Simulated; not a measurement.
# Pb3Ta, r2SCAN: a self-consistent calculation at fixed positions

Program: an electronic-structure code (development build), plane waves with its own PAW datasets. The cell is a known structure type with other elements put in, at an estimated volume. It was generated, and needn't be a real material.

## Input

Lengths are in Å, energies in eV and positions fractional. Keys for the starting density, mixing and convergence are left out.

```yaml
crystal:
  lattice:
    - [4.748226, 0.0, 0.0]
    - [0.0, 4.748226, 0.0]
    - [0.0, 0.0, 4.63197]
  atoms:
    - { symbol: Pb, position: [0.0, 0.5, 0.5] }
    - { symbol: Pb, position: [0.5, 0.0, 0.5] }
    - { symbol: Pb, position: [0.5, 0.5, 0.0] }
    - { symbol: Ta, position: [0.0, 0.0, 0.0] }
kpoints:
  mp_grid: { grid: [4, 4, 4], shift: [0.0, 0.0, 0.0] }
magnetization:
  spin_polarized: false
scf:
  occupations: { method: fermi_dirac, width: 0.0469 }
  lower_state_search: "off"
hamiltonian:
  pseudopotentials: { kind: paw }
  xc: r2scan
basis:
  ecutwfc: 500
```

## Result

- Free energy: -45703.4203 eV per cell, -11425.8551 eV per atom (its zero depends on the PAW datasets)
- Energy extrapolated to zero smearing: -45703.4001 eV per cell
- Valence electrons: 55
- k-points at the start of the run: 18
- Spin: not polarised

Electrons near each atom are the smooth valence density's integral over a sphere (radii in Å: Pb 1.40, Ta 1.40). The spheres may overlap, only waves up to 11 Å⁻¹ are summed, and the values aren't ionic charges.

| Atom | Electrons |
|---|---|
| Pb 1 | 12.08 |
| Pb 2 | 12.08 |
| Pb 3 | 12.08 |
| Ta 4 | 10.78 |

Long-wave Fourier components of the smooth valence density, as its integral over the cell times exp(-iG·r), in electrons:

| h k l | d, Å | Re | Im |
|---|---|---|---|
| 0 1 0 | 4.748 | -0.99 | 0.00 |
| 1 0 0 | 4.748 | -0.99 | 0.00 |
| 0 0 1 | 4.632 | -0.99 | 0.00 |
| 1 1 0 | 3.357 | -1.12 | 0.00 |
| 1 -1 0 | 3.357 | -1.12 | 0.00 |
| 0 1 1 | 3.316 | -1.12 | 0.00 |
| 0 1 -1 | 3.316 | -1.12 | 0.00 |
| 1 0 1 | 3.316 | -1.12 | 0.00 |
| 1 0 -1 | 3.316 | -1.12 | 0.00 |
| 1 1 1 | 2.719 | 25.8 | 0.00 |
| 1 1 -1 | 2.719 | 25.8 | 0.00 |
| 1 -1 1 | 2.719 | 25.8 | 0.00 |
| 1 -1 -1 | 2.719 | 25.8 | 0.00 |
| 0 2 0 | 2.374 | 21.4 | 0.00 |

This state isn't known to be the ground state.
